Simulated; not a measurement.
# Cl4Se4Nb2, r2SCAN: a self-consistent calculation at fixed positions

Program: an electronic-structure code (development build), plane waves with its own PAW datasets. The cell is strained, with displaced atoms. It was generated, and needn't be a real material.

## Input

Lengths are in Å, energies in eV and positions fractional. Keys for the starting density, mixing and convergence are left out.

```yaml
crystal:
  lattice:
    - [6.208226, -0.021377, 0.022924]
    - [-3.119137, 5.581967, -0.022659]
    - [-2.566923, 1.737883, 6.339249]
  atoms:
    - { symbol: Cl, position: [0.526866, 0.348127, 0.189724] }
    - { symbol: Cl, position: [0.437998, 0.655244, 0.775865] }
    - { symbol: Se, position: [0.89304, 0.086285, 0.654381] }
    - { symbol: Se, position: [0.062158, 0.86997, 0.297881] }
    - { symbol: Cl, position: [0.137893, 0.562186, 0.166643] }
    - { symbol: Cl, position: [0.842275, 0.473756, 0.799755] }
    - { symbol: Se, position: [0.260908, 0.052555, 0.851612] }
    - { symbol: Se, position: [0.758237, 0.968531, 0.138933] }
    - { symbol: Nb, position: [0.093319, 0.292412, 0.985859] }
    - { symbol: Nb, position: [0.885658, 0.737813, 0.98984] }
kpoints:
  mp_grid: { grid: [4, 4, 3], shift: [0.0, 0.5, 0.5] }
magnetization:
  spin_polarized: false
scf:
  occupations: { method: fermi_dirac, width: 0.1368 }
  lower_state_search: "off"
hamiltonian:
  pseudopotentials: { kind: paw }
  xc: r2scan
basis:
  ecutwfc: 500
```

## Result

- Free energy: -35379.6388 eV per cell, -3537.9639 eV per atom (its zero depends on the PAW datasets)
- Energy extrapolated to zero smearing: -35379.6148 eV per cell
- Valence electrons: 118
- k-points at the start of the run: 24
- Spin: not polarised

Electrons near each atom are the smooth valence density's integral over a sphere (radii in Å: Cl 1.28, Se 1.40, Nb 1.40). The spheres may overlap, only waves up to 11 Å⁻¹ are summed, and the values aren't ionic charges.

| Atom | Electrons |
|---|---|
| Cl 1 | 6.33 |
| Cl 2 | 6.32 |
| Se 3 | 15.16 |
| Se 4 | 15.58 |
| Cl 5 | 6.63 |
| Cl 6 | 6.55 |
| Se 7 | 15.25 |
| Se 8 | 15.63 |
| Nb 9 | 11.81 |
| Nb 10 | 12.05 |

Long-wave Fourier components of the smooth valence density, as its integral over the cell times exp(-iG·r), in electrons:

| h k l | d, Å | Re | Im |
|---|---|---|---|
| 0 0 1 | 6.352 | 35.2 | 1.21 |
| 0 1 0 | 5.378 | 27.7 | 2.82 |
| 1 0 0 | 5.286 | 35.5 | 3.65 |
| 1 -1 -1 | 5.093 | 13.2 | -2.09 |
| 1 -1 0 | 4.898 | 20.6 | 0.47 |
| 0 1 1 | 4.763 | 12.9 | 0.08 |
| 1 0 -1 | 4.567 | 0.80 | 1.27 |
| 1 0 1 | 3.696 | 8.78 | -5.16 |
| 0 1 -1 | 3.661 | -15.0 | 0.46 |
| 1 -1 -2 | 3.430 | -34.8 | 7.61 |
| 1 -1 1 | 3.255 | 0.39 | -2.15 |
| 1 -2 -1 | 3.189 | 0.34 | -8.14 |
| 1 1 0 | 3.178 | 8.25 | 7.91 |
| 0 0 2 | 3.176 | -15.6 | -4.70 |

This state isn't known to be the ground state.
